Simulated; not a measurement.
# Ta3Cd3Tb3, LDA +U: a self-consistent calculation at fixed positions

Program: an electronic-structure code (development build), plane waves with its own PAW datasets. The cell is a known structure type with other elements put in, at an estimated volume. It was generated, and needn't be a real material.

## Input

Lengths are in Å, energies in eV and positions fractional. Keys for the starting density, mixing and convergence are left out.

```yaml
crystal:
  lattice:
    - [7.637924, 0.0, 0.0]
    - [-3.818962, 6.61464, 0.0]
    - [0.0, 0.0, 4.01634]
  atoms:
    - { symbol: Ta, position: [0.3333, 0.6667, 0.0] }
    - { symbol: Ta, position: [0.6667, 0.3333, 0.0] }
    - { symbol: Cd, position: [0.25, 0.0, 0.0] }
    - { symbol: Cd, position: [0.75, 0.75, 0.0] }
    - { symbol: Cd, position: [0.0, 0.25, 0.0] }
    - { symbol: Ta, position: [0.0, 0.0, 0.5] }
    - { symbol: Tb, position: [0.59, 0.0, 0.5] }
    - { symbol: Tb, position: [0.41, 0.41, 0.5] }
    - { symbol: Tb, position: [0.0, 0.59, 0.5] }
kpoints:
  mp_grid: { grid: [3, 3, 5], shift: [0.0, 0.0, 0.5] }
magnetization:
  spin_polarized: false
scf:
  occupations: { method: fermi_dirac }
hamiltonian:
  pseudopotentials: { kind: paw }
  xc: lda
  hubbard:
    projectors: all-electron-ortho-atomic
    sites: [{ species: Ta, l: d, u_eff: 2.2 }]
basis:
  ecutwfc: 420
```

## Result

- Free energy: -82576.4669 eV per cell, -9175.1630 eV per atom (its zero depends on the PAW datasets)
- Energy extrapolated to zero smearing: -82575.3350 eV per cell
- Valence electrons: 156
- k-points at the start of the run: 12
- Spin: not polarised

Electrons near each atom are the smooth valence density's integral over a sphere (radii in Å: Ta 1.40, Cd 1.40, Tb 1.40). The spheres may overlap, only waves up to 11 Å⁻¹ are summed, and the values aren't ionic charges.

| Atom | Electrons |
|---|---|
| Ta 1 | 11.13 |
| Ta 2 | 11.13 |
| Cd 3 | 19.02 |
| Cd 4 | 19.02 |
| Cd 5 | 19.02 |
| Ta 6 | 11.18 |
| Tb 7 | 17.01 |
| Tb 8 | 17.01 |
| Tb 9 | 17.01 |

Eigenvalues of the Hubbard occupation matrices (for one spin):

- Ta 1 5d: 0.38 0.41 0.41 0.42 0.42
- Ta 2 5d: 0.38 0.41 0.41 0.42 0.42
- Ta 6 5d: 0.40 0.40 0.47 0.48 0.48

Long-wave Fourier components of the smooth valence density, as its integral over the cell times exp(-iG·r), in electrons:

| h k l | d, Å | Re | Im |
|---|---|---|---|
| 0 1 0 | 6.615 | 6.63 | 0.00 |
| 1 0 0 | 6.615 | 6.63 | 0.00 |
| 1 -1 0 | 6.615 | 6.61 | 0.00 |
| 0 0 1 | 4.016 | 13.9 | 0.00 |
| 1 1 0 | 3.819 | -7.78 | -3.92 |
| 1 -2 0 | 3.819 | -7.78 | -3.92 |
| 2 -1 0 | 3.819 | -7.78 | 3.92 |
| 0 1 1 | 3.433 | 8.40 | 0.00 |
| 0 1 -1 | 3.433 | 8.40 | 0.00 |
| 1 0 1 | 3.433 | 8.40 | 0.00 |
| 1 0 -1 | 3.433 | 8.40 | 0.00 |
| 1 -1 1 | 3.433 | 8.39 | 0.00 |
| 1 -1 -1 | 3.433 | 8.39 | 0.00 |
| 0 2 0 | 3.307 | 8.79 | 0.00 |

This state isn't known to be the ground state.
